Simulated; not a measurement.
# Pb4La2, LDA: a self-consistent calculation at fixed positions

Program: an electronic-structure code (development build), plane waves with its own PAW datasets. The cell is a known structure type with other elements put in, then strained and with its atoms displaced. It was generated, and needn't be a real material.

## Input

Lengths are in Å, energies in eV and positions fractional. Keys for the starting density, mixing and convergence are left out.

```yaml
crystal:
  lattice:
    - [4.550138, 0.015216, -0.003437]
    - [2.247547, -8.055802, -0.033773]
    - [0.003362, -0.017332, -4.421078]
  atoms:
    - { symbol: Pb, position: [0.469797, 0.135083, 0.746896] }
    - { symbol: Pb, position: [0.539681, 0.888572, 0.264386] }
    - { symbol: La, position: [0.034649, 0.801807, 0.768713] }
    - { symbol: La, position: [0.935592, 0.239538, 0.268747] }
    - { symbol: Pb, position: [0.708275, 0.511448, 0.761298] }
    - { symbol: Pb, position: [0.16824, 0.517509, 0.228729] }
kpoints:
  mp_grid: { grid: [4, 3, 4], shift: [0.5, 0.5, 0.0] }
magnetization:
  spin_polarized: false
scf:
  occupations: { method: methfessel_paxton, width: 0.1215 }
  lower_state_search: "off"
hamiltonian:
  pseudopotentials: { kind: paw }
  xc: lda
basis:
  ecutwfc: 420
```

## Result

- Free energy: -58563.4019 eV per cell, -9760.5670 eV per atom (its zero depends on the PAW datasets)
- Energy extrapolated to zero smearing: -58563.4017 eV per cell
- Valence electrons: 78
- k-points at the start of the run: 24
- Spin: not polarised

Electrons near each atom are the smooth valence density's integral over a sphere (radii in Å: Pb 1.40, La 1.40). The spheres may overlap, only waves up to 11 Å⁻¹ are summed, and the values aren't ionic charges.

| Atom | Electrons |
|---|---|
| Pb 1 | 12.24 |
| Pb 2 | 12.24 |
| La 3 | 8.35 |
| La 4 | 8.38 |
| Pb 5 | 12.23 |
| Pb 6 | 12.29 |

Long-wave Fourier components of the smooth valence density, as its integral over the cell times exp(-iG·r), in electrons:

| h k l | d, Å | Re | Im |
|---|---|---|---|
| 0 1 0 | 8.063 | -3.55 | 0.48 |
| 0 0 1 | 4.421 | 0.96 | 0.10 |
| 1 0 0 | 4.387 | -4.99 | 2.72 |
| 1 1 0 | 4.371 | -12.9 | 0.93 |
| 0 2 0 | 4.032 | 8.51 | -0.65 |
| 0 1 1 | 3.889 | -0.15 | 1.54 |
| 0 1 -1 | 3.864 | -4.88 | 0.69 |
| 1 -1 0 | 3.485 | -12.7 | -1.76 |
| 1 2 0 | 3.461 | -10.1 | 2.36 |
| 1 0 -1 | 3.115 | 9.55 | 4.91 |
| 1 1 1 | 3.114 | -0.28 | 7.10 |
| 1 0 1 | 3.113 | -7.09 | -6.56 |
| 1 1 -1 | 3.103 | 1.22 | -4.09 |
| 0 2 1 | 2.991 | 12.8 | -1.79 |

This state isn't known to be the ground state.
